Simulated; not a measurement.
# Ca2C2O6, a composed functional: a self-consistent calculation at fixed positions

Program: an electronic-structure code (development build), plane waves with its own PAW datasets. The cell matches entry 9014611 of the Crystallography Open Database, at 0.997 times its volume per atom.

## Input

Lengths are in Å, energies in eV and positions fractional. Keys for the starting density, mixing and convergence are left out.

```yaml
crystal:
  lattice:
    - [2.48600436, 1.43529481, 5.76380424]
    - [-2.48600436, 1.43529481, 5.76380424]
    - [0.0, -2.87058961, 5.76380424]
  atoms:
    - { symbol: Ca, position: [0.0, 0.0, 0.0] }
    - { symbol: Ca, position: [0.5, 0.5, 0.5] }
    - { symbol: C, position: [0.25, 0.25, 0.25] }
    - { symbol: C, position: [0.75, 0.75, 0.75] }
    - { symbol: O, position: [0.5023, 0.9977, 0.25] }
    - { symbol: O, position: [0.25, 0.5023, 0.9977] }
    - { symbol: O, position: [0.9977, 0.25, 0.5023] }
    - { symbol: O, position: [0.4977, 0.0023, 0.75] }
    - { symbol: O, position: [0.75, 0.4977, 0.0023] }
    - { symbol: O, position: [0.0023, 0.75, 0.4977] }
kpoints:
  mp_grid: { grid: [4, 4, 4], shift: [0.0, 0.0, 0.0] }
magnetization:
  spin_polarized: false
scf:
  occupations: { method: fermi_dirac }
  lower_state_search: "off"
hamiltonian:
  pseudopotentials: { kind: paw }
  xc: { exchange: r2scan, correlation: pbe }
basis:
  ecutwfc: 500
```

## Result

- Free energy: -7567.0946 eV per cell, -756.7095 eV per atom (its zero depends on the PAW datasets)
- Energy extrapolated to zero smearing: -7567.0946 eV per cell
- Valence electrons: 64
- k-points at the start of the run: 13
- Spin: not polarised

Electrons near each atom are the smooth valence density's integral over a sphere (radii in Å: Ca 1.40, C 1.06, O 0.95). The spheres may overlap, only waves up to 11 Å⁻¹ are summed, and the values aren't ionic charges.

| Atom | Electrons |
|---|---|
| Ca 1 | 8.47 |
| Ca 2 | 8.47 |
| C 3 | 6.36 |
| C 4 | 6.36 |
| O 5 | 6.08 |
| O 6 | 6.08 |
| O 7 | 6.08 |
| O 8 | 6.08 |
| O 9 | 6.08 |
| O 10 | 6.08 |

Long-wave Fourier components of the smooth valence density, as its integral over the cell times exp(-iG·r), in electrons:

| h k l | d, Å | Re | Im |
|---|---|---|---|
| 1 0 1 | 3.854 | -1.49 | 0.00 |
| 0 1 1 | 3.854 | -1.49 | 0.00 |
| 1 1 0 | 3.854 | -1.49 | 0.00 |
| 1 1 2 | 3.051 | 24.3 | 0.00 |
| 2 1 1 | 3.051 | 24.3 | 0.00 |
| 1 2 1 | 3.051 | 24.3 | 0.00 |
| 2 2 2 | 2.882 | -19.6 | 0.00 |
| 1 -1 0 | 2.486 | 4.35 | 0.00 |
| 1 0 -1 | 2.486 | 4.35 | 0.00 |
| 0 1 -1 | 2.486 | 4.35 | 0.00 |
| 2 0 1 | 2.283 | -14.7 | 0.00 |
| 0 1 2 | 2.283 | -14.7 | 0.00 |
| 0 2 1 | 2.283 | 14.7 | 0.00 |
| 1 0 2 | 2.283 | 14.7 | 0.00 |

This state isn't known to be the ground state.
